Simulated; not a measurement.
# Pb2SrAl2, PBE: a self-consistent calculation at fixed positions

Program: an electronic-structure code (development build), plane waves with its own PAW datasets. The cell is disordered. It was generated, and needn't be a real material.

## Input

Lengths are in Å, energies in eV and positions fractional. Keys for the starting density, mixing and convergence are left out.

```yaml
crystal:
  lattice:
    - [4.96967, 0.226546, -0.351479]
    - [0.072779, 4.763124, 0.073635]
    - [-0.780812, -0.642136, 4.926162]
  atoms:
    - { symbol: Pb, position: [0.316491, 0.889614, 0.925029] }
    - { symbol: Pb, position: [0.88097, 0.956591, 0.188226] }
    - { symbol: Sr, position: [0.89298, 0.401109, 0.783845] }
    - { symbol: Al, position: [0.243804, 0.475151, 0.390075] }
    - { symbol: Al, position: [0.573515, 0.887241, 0.526951] }
kpoints:
  mp_grid: { grid: [4, 4, 4], shift: [0.5, 0.5, 0.5] }
magnetization:
  spin_polarized: false
scf:
  occupations: { method: fermi_dirac }
  lower_state_search: "off"
hamiltonian:
  pseudopotentials: { kind: paw }
  xc: pbe
basis:
  ecutwfc: 420
```

## Result

- Free energy: -28429.4110 eV per cell, -5685.8822 eV per atom (its zero depends on the PAW datasets)
- Energy extrapolated to zero smearing: -28429.3751 eV per cell
- Valence electrons: 44
- k-points at the start of the run: 32
- Spin: not polarised

Electrons near each atom are the smooth valence density's integral over a sphere (radii in Å: Pb 1.40, Sr 1.40, Al 1.40). The spheres may overlap, only waves up to 11 Å⁻¹ are summed, and the values aren't ionic charges.

| Atom | Electrons |
|---|---|
| Pb 1 | 12.29 |
| Pb 2 | 12.32 |
| Sr 3 | 8.26 |
| Al 4 | 2.01 |
| Al 5 | 2.25 |

Long-wave Fourier components of the smooth valence density, as its integral over the cell times exp(-iG·r), in electrons:

| h k l | d, Å | Re | Im |
|---|---|---|---|
| 0 0 1 | 4.868 | 12.2 | 1.10 |
| 1 0 0 | 4.851 | 7.63 | 0.99 |
| 0 1 0 | 4.730 | 12.3 | 6.33 |
| 1 0 -1 | 3.902 | -4.18 | -0.39 |
| 0 1 -1 | 3.584 | 5.71 | 13.2 |
| 1 1 0 | 3.446 | 4.40 | -5.50 |
| 1 -1 0 | 3.330 | -5.40 | 1.31 |
| 0 1 1 | 3.228 | 10.0 | -3.38 |
| 1 1 -1 | 3.189 | -10.9 | -1.33 |
| 1 0 1 | 3.105 | 5.52 | -6.69 |
| 1 -1 -1 | 2.858 | -8.92 | 10.7 |
| 1 -1 1 | 2.650 | 0.61 | -13.7 |
| 1 1 1 | 2.544 | 13.7 | -7.32 |
| 0 0 2 | 2.434 | -3.77 | 2.08 |

This state isn't known to be the ground state.
